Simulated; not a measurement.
# Ho2Si2, a composed functional: a self-consistent calculation at fixed positions

Program: an electronic-structure code (development build), plane waves with its own PAW datasets. The cell is a known structure type with other elements put in, at an estimated volume. It was generated, and needn't be a real material.

## Input

Lengths are in Å, energies in eV and positions fractional. Keys for the starting density, mixing and convergence are left out.

```yaml
crystal:
  lattice:
    - [4.17510787, 0.0, 0.0]
    - [2.08755394, -5.20483721, 0.0]
    - [0.0, 0.0, -3.82324765]
  atoms:
    - { symbol: Ho, position: [0.1413, 0.7174, 0.75] }
    - { symbol: Ho, position: [0.8587, 0.2826, 0.25] }
    - { symbol: Si, position: [0.422, 0.156, 0.75] }
    - { symbol: Si, position: [0.578, 0.844, 0.25] }
kpoints:
  mp_grid: { grid: [5, 4, 5], shift: [0.5, 0.5, 0.5] }
magnetization:
  spin_polarized: false
scf:
  occupations: { method: fermi_dirac }
  lower_state_search: "off"
hamiltonian:
  pseudopotentials: { kind: paw }
  xc:
    exchange: { pbe: { weight: 1.0, kappa: 1.218, mu: 0.1991 } }
    correlation: { pbe: { weight: 1.0, beta: 0.0396 } }
basis:
  ecutwfc: 420
```

## Result

- Free energy: -23908.9752 eV per cell, -5977.2438 eV per atom (its zero depends on the PAW datasets)
- Energy extrapolated to zero smearing: -23908.3111 eV per cell
- Valence electrons: 50
- k-points at the start of the run: 30
- Spin: not polarised

Electrons near each atom are the smooth valence density's integral over a sphere (radii in Å: Ho 1.40, Si 1.40). The spheres may overlap, only waves up to 11 Å⁻¹ are summed, and the values aren't ionic charges.

| Atom | Electrons |
|---|---|
| Ho 1 | 19.06 |
| Ho 2 | 19.06 |
| Si 3 | 3.50 |
| Si 4 | 3.50 |

Long-wave Fourier components of the smooth valence density, as its integral over the cell times exp(-iG·r), in electrons:

| h k l | d, Å | Re | Im |
|---|---|---|---|
| 0 1 0 | 5.205 | -4.17 | 0.00 |
| 1 0 0 | 3.875 | 16.6 | 0.00 |
| 1 1 0 | 3.875 | 16.6 | 0.00 |
| 0 1 1 | 3.081 | -25.0 | 0.00 |
| 0 1 -1 | 3.081 | 25.0 | 0.00 |
| 1 0 1 | 2.722 | 20.4 | 0.00 |
| 1 0 -1 | 2.722 | -20.4 | 0.00 |
| 1 1 1 | 2.722 | -20.4 | 0.00 |
| 1 1 -1 | 2.722 | 20.4 | 0.00 |
| 1 2 0 | 2.669 | -22.2 | 0.00 |
| 1 -1 0 | 2.669 | -22.2 | 0.00 |
| 0 2 0 | 2.602 | -23.1 | 0.00 |
| 1 2 1 | 2.188 | -9.88 | 0.00 |
| 1 2 -1 | 2.188 | 9.88 | 0.00 |

This state isn't known to be the ground state.
